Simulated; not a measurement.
# Mn, a composed functional: a self-consistent calculation at fixed positions

Program: an electronic-structure code (development build), plane waves with its own PAW datasets. The cell matches entry 9008591 of the Crystallography Open Database, at 1.015 times its volume per atom.

## Input

Lengths are in Å, energies in eV and positions fractional. Keys for the starting density, mixing and convergence are left out.

```yaml
crystal:
  lattice:
    - [-1.548327, 1.548327, 1.548327]
    - [1.548327, -1.548327, 1.548327]
    - [1.548327, 1.548327, -1.548327]
  atoms:
    - { symbol: Mn, position: [0.0, 0.0, 0.0] }
kpoints:
  mp_grid: { grid: [5, 5, 5], shift: [0, 0, 0] }
magnetization:
  spin_polarized: false
scf:
  occupations: { method: methfessel_paxton, width: 0.0112 }
hamiltonian:
  pseudopotentials: { kind: paw }
  xc: { exchange: pbe, correlation: pbe, exx: { coeff: 0.07 } }
basis:
  ecutwfc: 420
```

## Result

The hybrid ran on the mesh above. Its free energy and density were then corrected to a 8×8×8 mesh, by adding the change that a PBE run showed between the two meshes.

- Free energy: -3897.0762 eV per cell, -3897.0762 eV per atom (its zero depends on the PAW datasets)
- Valence electrons: 15
- k-points at the start of the run: 10
- Spin: not polarised

Electrons near each atom are the smooth valence density's integral over a sphere (radii in Å: Mn 1.40). The spheres may overlap, only waves up to 11 Å⁻¹ are summed, and the values aren't ionic charges.

| Atom | Electrons |
|---|---|
| Mn 1 | 14.31 |

Long-wave Fourier components of the smooth valence density, as its integral over the cell times exp(-iG·r), in electrons:

| h k l | d, Å | Re | Im |
|---|---|---|---|
| 0 0 1 | 2.190 | 8.10 | 0.00 |
| 0 1 0 | 2.190 | 8.10 | 0.00 |
| 0 1 -1 | 2.190 | 8.10 | 0.00 |
| 1 0 0 | 2.190 | 8.10 | 0.00 |
| 1 0 -1 | 2.190 | 8.10 | 0.00 |
| 1 -1 0 | 2.190 | 8.10 | 0.00 |
| 1 1 -1 | 1.548 | 5.40 | 0.00 |
| 1 -1 1 | 1.548 | 5.40 | 0.00 |
| 1 -1 -1 | 1.548 | 5.40 | 0.00 |
| 0 1 1 | 1.264 | 3.83 | 0.00 |
| 0 1 -2 | 1.264 | 3.83 | 0.00 |
| 1 0 1 | 1.264 | 3.83 | 0.00 |
| 1 0 -2 | 1.264 | 3.83 | 0.00 |
| 1 -2 0 | 1.264 | 3.83 | 0.00 |

This state isn't known to be the ground state.
